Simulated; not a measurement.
# Ba3Sc3Na3, PBE: a self-consistent calculation at fixed positions

Program: an electronic-structure code (development build), plane waves with its own PAW datasets. The cell is a known structure type with other elements put in, at an estimated volume. It was generated, and needn't be a real material.

## Input

Lengths are in Å, energies in eV and positions fractional. Keys for the starting density, mixing and convergence are left out.

```yaml
crystal:
  lattice:
    - [4.055877, 7.024981, 0.0]
    - [-4.055877, 7.024981, 0.0]
    - [0.0, 0.0, 4.807]
  atoms:
    - { symbol: Ba, position: [0.4195, 0.5805, 0.0] }
    - { symbol: Ba, position: [0.5805, 0.0, 0.0] }
    - { symbol: Ba, position: [0.0, 0.4195, 0.0] }
    - { symbol: Sc, position: [0.0, 0.0, 0.0] }
    - { symbol: Na, position: [0.241, 0.0, 0.5] }
    - { symbol: Na, position: [0.0, 0.759, 0.5] }
    - { symbol: Na, position: [0.759, 0.241, 0.5] }
    - { symbol: Sc, position: [0.6667, 0.6666, 0.5] }
    - { symbol: Sc, position: [0.3333, 0.3334, 0.5] }
kpoints:
  mp_grid: { grid: [3, 3, 4], shift: [0.0, 0.0, 0.0] }
magnetization:
  spin_polarized: false
scf:
  occupations: { method: fermi_dirac }
  lower_state_search: "off"
hamiltonian:
  pseudopotentials: { kind: paw }
  xc: pbe
basis:
  ecutwfc: 420
```

## Result

- Free energy: -28709.2665 eV per cell, -3189.9185 eV per atom (its zero depends on the PAW datasets)
- Energy extrapolated to zero smearing: -28709.0376 eV per cell
- Valence electrons: 90
- k-points at the start of the run: 12
- Spin: not polarised

Electrons near each atom are the smooth valence density's integral over a sphere (radii in Å: Ba 1.40, Sc 1.40, Na 1.40). The spheres may overlap, only waves up to 11 Å⁻¹ are summed, and the values aren't ionic charges.

| Atom | Electrons |
|---|---|
| Ba 1 | 7.46 |
| Ba 2 | 7.46 |
| Ba 3 | 7.46 |
| Sc 4 | 9.44 |
| Na 5 | 8.45 |
| Na 6 | 8.45 |
| Na 7 | 8.45 |
| Sc 8 | 9.47 |
| Sc 9 | 9.47 |

Long-wave Fourier components of the smooth valence density, as its integral over the cell times exp(-iG·r), in electrons:

| h k l | d, Å | Re | Im |
|---|---|---|---|
| 0 1 0 | 7.025 | 3.29 | 0.00 |
| 1 0 0 | 7.025 | 3.30 | 0.00 |
| 1 1 0 | 7.025 | 3.30 | 0.00 |
| 0 0 1 | 4.807 | -13.0 | 0.00 |
| 1 -1 0 | 4.056 | 10.3 | -4.39 |
| 1 2 0 | 4.056 | 10.3 | -4.39 |
| 2 1 0 | 4.056 | 10.3 | 4.39 |
| 0 1 1 | 3.967 | 3.24 | 0.00 |
| 0 1 -1 | 3.967 | 3.24 | 0.00 |
| 1 0 1 | 3.967 | 3.23 | 0.00 |
| 1 0 -1 | 3.967 | 3.23 | 0.00 |
| 1 1 1 | 3.967 | 3.23 | 0.00 |
| 1 1 -1 | 3.967 | 3.23 | 0.00 |
| 0 2 0 | 3.513 | 2.05 | 0.00 |

This state isn't known to be the ground state.
